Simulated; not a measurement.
# DySi2Os2, a composed functional: a self-consistent calculation at fixed positions

Program: an electronic-structure code (development build), plane waves with its own PAW datasets. The cell is a known structure type with other elements put in, then strained and with its atoms displaced. It was generated, and needn't be a real material.

## Input

Lengths are in Å, energies in eV and positions fractional. Keys for the starting density, mixing and convergence are left out.

```yaml
crystal:
  lattice:
    - [-0.089474, 4.178745, -0.013176]
    - [4.134213, -0.089474, 0.001573]
    - [2.020535, 2.060005, -4.853756]
  atoms:
    - { symbol: Dy, position: [0.980344, 0.986775, 0.999404] }
    - { symbol: Si, position: [0.3321, 0.311828, 0.262231] }
    - { symbol: Si, position: [0.579822, 0.590634, 0.77069] }
    - { symbol: Os, position: [0.766315, 0.250253, 0.479117] }
    - { symbol: Os, position: [0.252293, 0.799227, 0.504302] }
kpoints:
  mp_grid: { grid: [5, 5, 4], shift: [0.0, 0.5, 0.0] }
magnetization:
  spin_polarized: false
scf:
  occupations: { method: fermi_dirac }
  lower_state_search: standard
hamiltonian:
  pseudopotentials: { kind: paw }
  xc: { exchange: r2scan, correlation: pbesol }
basis:
  ecutwfc: 500
```

## Result

- Free energy: -34729.8529 eV per cell, -6945.9706 eV per atom (its zero depends on the PAW datasets)
- Energy extrapolated to zero smearing: -34729.6963 eV per cell
- Valence electrons: 60
- k-points at the start of the run: 51
- Spin: not polarised

Electrons near each atom are the smooth valence density's integral over a sphere (radii in Å: Dy 1.40, Si 1.40, Os 1.40). The spheres may overlap, only waves up to 11 Å⁻¹ are summed, and the values aren't ionic charges.

| Atom | Electrons |
|---|---|
| Dy 1 | 17.83 |
| Si 2 | 4.89 |
| Si 3 | 3.93 |
| Os 4 | 15.19 |
| Os 5 | 15.34 |

Long-wave Fourier components of the smooth valence density, as its integral over the cell times exp(-iG·r), in electrons:

| h k l | d, Å | Re | Im |
|---|---|---|---|
| 0 0 1 | 4.848 | -9.15 | -1.33 |
| 1 0 1 | 3.844 | 12.7 | 1.41 |
| 1 0 0 | 3.826 | 13.0 | 0.99 |
| 0 1 0 | 3.801 | 15.7 | -0.04 |
| 0 1 1 | 3.800 | 6.49 | 1.23 |
| 1 -1 0 | 3.002 | -3.07 | -1.35 |
| 1 1 1 | 2.876 | -3.33 | 6.42 |
| 1 0 2 | 2.564 | 10.2 | 1.43 |
| 1 -1 1 | 2.558 | 25.8 | 2.76 |
| 1 0 -1 | 2.548 | 9.95 | 1.89 |
| 1 -1 -1 | 2.547 | 25.7 | 1.07 |
| 0 1 -1 | 2.546 | 10.7 | 1.51 |
| 0 1 2 | 2.545 | 16.4 | 0.85 |
| 1 1 2 | 2.478 | 24.6 | 0.72 |

This state isn't known to be the ground state.
